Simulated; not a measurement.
# Mg4Se4Pd6, PBE: a self-consistent calculation at fixed positions

Program: an electronic-structure code (development build), plane waves with its own PAW datasets. The cell is disordered. It was generated, and needn't be a real material.

## Input

Lengths are in Å, energies in eV and positions fractional. Keys for the starting density, mixing and convergence are left out.

```yaml
crystal:
  lattice:
    - [6.435753, 0.211, -3.967427]
    - [-0.016699, 6.423412, -0.030863]
    - [1.056912, -0.510048, 5.083369]
  atoms:
    - { symbol: Mg, position: [0.965433, 0.835699, 0.729832] }
    - { symbol: Mg, position: [0.40419, 0.095305, 0.186708] }
    - { symbol: Mg, position: [0.866227, 0.227833, 0.814135] }
    - { symbol: Mg, position: [0.821346, 0.432522, 0.380097] }
    - { symbol: Se, position: [0.089275, 0.455713, 0.197221] }
    - { symbol: Se, position: [0.756102, 0.037159, 0.335316] }
    - { symbol: Se, position: [0.841579, 0.718998, 0.08936] }
    - { symbol: Se, position: [0.060111, 0.127896, 0.334787] }
    - { symbol: Pd, position: [0.217423, 0.798145, 0.257597] }
    - { symbol: Pd, position: [0.581678, 0.863919, 0.596164] }
    - { symbol: Pd, position: [0.554282, 0.28805, 0.899069] }
    - { symbol: Pd, position: [0.446294, 0.48194, 0.415666] }
    - { symbol: Pd, position: [0.493503, 0.686472, 0.02198] }
    - { symbol: Pd, position: [0.194891, 0.333219, 0.797771] }
kpoints:
  mp_grid: { grid: [3, 3, 4], shift: [0.5, 0.0, 0.0] }
magnetization:
  spin_polarized: false
scf:
  occupations: { method: fermi_dirac }
  lower_state_search: "off"
hamiltonian:
  pseudopotentials: { kind: paw }
  xc: pbe
basis:
  ecutwfc: 420
```

## Result

- Free energy: -71406.4198 eV per cell, -5100.4586 eV per atom (its zero depends on the PAW datasets)
- Energy extrapolated to zero smearing: -71406.3306 eV per cell
- Valence electrons: 212
- k-points at the start of the run: 19
- Spin: not polarised

Electrons near each atom are the smooth valence density's integral over a sphere (radii in Å: Mg 1.40, Se 1.40, Pd 1.40). The spheres may overlap, only waves up to 11 Å⁻¹ are summed, and the values aren't ionic charges.

| Atom | Electrons |
|---|---|
| Mg 1 | 9.07 |
| Mg 2 | 9.28 |
| Mg 3 | 9.35 |
| Mg 4 | 9.31 |
| Se 5 | 15.55 |
| Se 6 | 15.42 |
| Se 7 | 15.31 |
| Se 8 | 15.45 |
| Pd 9 | 17.54 |
| Pd 10 | 17.33 |
| Pd 11 | 17.36 |
| Pd 12 | 17.34 |
| Pd 13 | 17.28 |
| Pd 14 | 17.37 |

Long-wave Fourier components of the smooth valence density, as its integral over the cell times exp(-iG·r), in electrons:

| h k l | d, Å | Re | Im |
|---|---|---|---|
| 1 0 0 | 7.109 | -7.13 | 1.43 |
| 0 1 0 | 6.389 | -6.42 | -2.53 |
| 0 0 1 | 4.879 | 6.88 | -33.5 |
| 1 0 -1 | 4.870 | 8.47 | 9.42 |
| 1 -1 0 | 4.769 | 13.0 | 27.8 |
| 1 1 0 | 4.734 | -1.49 | 5.68 |
| 0 1 -1 | 4.078 | -30.2 | 3.65 |
| 1 1 -1 | 4.062 | -2.08 | 14.8 |
| 1 -1 -1 | 3.709 | 2.53 | -30.6 |
| 0 1 1 | 3.704 | 0.08 | 1.30 |
| 2 0 0 | 3.554 | 19.3 | -7.11 |
| 1 0 1 | 3.504 | -12.2 | -15.2 |
| 2 0 -1 | 3.494 | -1.30 | -7.62 |
| 0 2 0 | 3.195 | -19.6 | 17.7 |

This state isn't known to be the ground state.
